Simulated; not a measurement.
# Cl6Ru2, r2SCANh: a self-consistent calculation at fixed positions

Program: an electronic-structure code (development build), plane waves with its own PAW datasets. The cell is a known structure type with other elements put in, then strained and with its atoms displaced. It was generated, and needn't be a real material.

## Input

Lengths are in Å, energies in eV and positions fractional. Keys for the starting density, mixing and convergence are left out.

```yaml
crystal:
  lattice:
    - [3.063742, 5.24443, 0.019998]
    - [-3.088348, 5.258636, 0.083883]
    - [-0.057651, 0.054123, 5.491011]
  atoms:
    - { symbol: Cl, position: [0.27735, 0.719251, 0.186297] }
    - { symbol: Cl, position: [0.329266, 0.961492, 0.718052] }
    - { symbol: Cl, position: [0.050017, 0.26286, 0.265111] }
    - { symbol: Cl, position: [0.705665, 0.249204, 0.756605] }
    - { symbol: Cl, position: [0.717948, 0.002299, 0.235078] }
    - { symbol: Cl, position: [0.043788, 0.64285, 0.752711] }
    - { symbol: Ru, position: [0.007988, 0.999462, 0.997215] }
    - { symbol: Ru, position: [0.979737, 0.001196, 0.517543] }
kpoints:
  mp_grid: { grid: [2, 2, 2], shift: [0, 0, 0] }
magnetization:
  spin_polarized: false
scf:
  occupations: { method: fermi_dirac }
hamiltonian:
  pseudopotentials: { kind: paw }
  xc: r2scanh
basis:
  ecutwfc: 500
```

## Result

The hybrid ran on the mesh above. Its free energy and density were then corrected to a 4×4×4 mesh, by adding the change that an r2SCAN run showed between the two meshes.

- Free energy: -18283.7033 eV per cell, -2285.4629 eV per atom (its zero depends on the PAW datasets)
- Valence electrons: 74
- k-points at the start of the run: 8
- Spin: not polarised

Electrons near each atom are the smooth valence density's integral over a sphere (radii in Å: Cl 1.28, Ru 1.40). The spheres may overlap, only waves up to 11 Å⁻¹ are summed, and the values aren't ionic charges.

| Atom | Electrons |
|---|---|
| Cl 1 | 6.66 |
| Cl 2 | 6.32 |
| Cl 3 | 6.34 |
| Cl 4 | 6.61 |
| Cl 5 | 6.49 |
| Cl 6 | 6.25 |
| Ru 7 | 16.10 |
| Ru 8 | 15.70 |

Long-wave Fourier components of the smooth valence density, as the integral over the cell of the density times exp(-iG·r), in electrons:

| h k l | d, Å | Re | Im |
|---|---|---|---|
| 0 0 1 | 5.489 | 1.46 | 2.13 |
| 0 1 0 | 5.318 | 32.5 | -0.02 |
| 1 0 0 | 5.298 | 30.8 | -1.80 |
| 1 1 0 | 5.251 | 30.4 | 2.67 |
| 0 1 1 | 3.874 | -1.31 | 1.59 |
| 1 1 1 | 3.832 | 1.46 | 1.25 |
| 1 0 -1 | 3.827 | 0.21 | -2.06 |
| 1 0 1 | 3.797 | -0.57 | -2.45 |
| 0 1 -1 | 3.767 | -0.17 | 2.29 |
| 1 1 -1 | 3.758 | 3.21 | -1.34 |
| 1 -1 0 | 3.075 | 7.45 | 3.28 |
| 1 2 0 | 3.048 | 14.2 | -0.85 |
| 2 1 0 | 3.037 | 8.15 | 2.85 |
| 0 0 2 | 2.745 | 0.38 | -4.74 |

This state isn't known to be the ground state.
